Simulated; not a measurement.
# SrF6Cr, r2SCAN +U: a self-consistent calculation at fixed positions

Program: an electronic-structure code (development build), plane waves with its own PAW datasets. The cell matches entry 1525279 of the Crystallography Open Database, at 0.977 times its volume per atom.

## Input

Lengths are in Å, energies in eV and positions fractional. Keys for the starting density, mixing and convergence are left out.

```yaml
crystal:
  lattice:
    - [3.52661619, 2.03609129, 2.26972403]
    - [-3.52661619, 2.03609129, 2.26972403]
    - [0.0, -4.07218258, 2.26972403]
  atoms:
    - { symbol: Sr, position: [0.5, 0.5, 0.5] }
    - { symbol: F, position: [0.263, 0.888, 0.263] }
    - { symbol: F, position: [0.263, 0.263, 0.888] }
    - { symbol: F, position: [0.888, 0.263, 0.263] }
    - { symbol: F, position: [0.737, 0.112, 0.737] }
    - { symbol: F, position: [0.112, 0.737, 0.737] }
    - { symbol: F, position: [0.737, 0.737, 0.112] }
    - { symbol: Cr, position: [0.0, 0.0, 0.0] }
kpoints:
  mp_grid: { grid: [4, 4, 4], shift: [0.0, 0.0, 0.0] }
magnetization:
  spin_polarized: true
scf:
  occupations: { method: gaussian, width: 0.0319 }
hamiltonian:
  pseudopotentials: { kind: paw }
  xc: r2scan
  hubbard:
    projectors: all-electron-ortho-atomic
    sites: [{ species: Cr, l: d, u_eff: 6.45 }]
basis:
  ecutwfc: 500
```

## Result

- Free energy: -11800.4219 eV per cell, -1475.0527 eV per atom (its zero depends on the PAW datasets)
- Energy extrapolated to zero smearing: -11800.4219 eV per cell
- Valence electrons: 66
- k-points at the start of the run: 36 (the crystal's symmetry wasn't imposed)
- Spin: collinear
- Total spin moment of the cell: about 2.0 μB

Electrons near each atom are the smooth valence density's integral over a sphere (radii in Å: Sr 1.40, F 0.96, Cr 1.40). The spheres may overlap, only waves up to 11 Å⁻¹ are summed, and the values aren't ionic charges. The spin moments are the program's own, from other spheres that don't overlap.

| Atom | Electrons | Spin moment, μB |
|---|---|---|
| Sr 1 | 7.93 | 0.00 |
| F 2 | 6.79 | -0.02 |
| F 3 | 6.79 | -0.02 |
| F 4 | 6.80 | 0.00 |
| F 5 | 6.79 | -0.02 |
| F 6 | 6.80 | 0.00 |
| F 7 | 6.79 | -0.02 |
| Cr 8 | 15.67 | 1.67 |

Eigenvalues of the Hubbard occupation matrices (spin up; spin down):

- Cr 8 3d: 0.25 0.33 0.36 0.97 0.97; 0.11 0.12 0.15 0.28 0.28

Long-wave Fourier components of the smooth valence density, as its integral over the cell times exp(-iG·r), in electrons:

| h k l | d, Å | Re | Im |
|---|---|---|---|
| 0 1 0 | 4.547 | 12.0 | 0.00 |
| 1 0 0 | 4.547 | 12.1 | 0.00 |
| 0 0 1 | 4.547 | 12.0 | 0.00 |
| 1 -1 0 | 3.527 | 10.4 | 0.00 |
| 0 1 -1 | 3.527 | 10.4 | 0.00 |
| 1 0 -1 | 3.527 | 10.4 | 0.00 |
| 0 1 1 | 2.974 | 15.4 | 0.00 |
| 1 0 1 | 2.974 | 15.5 | 0.00 |
| 1 1 0 | 2.974 | 15.5 | 0.00 |
| 1 -1 1 | 2.787 | 13.6 | 0.00 |
| 1 -1 -1 | 2.787 | 13.6 | 0.00 |
| 1 1 -1 | 2.787 | 13.6 | 0.00 |
| 0 2 0 | 2.273 | -6.06 | 0.00 |
| 2 0 0 | 2.273 | -5.95 | 0.00 |

This state isn't known to be the ground state.
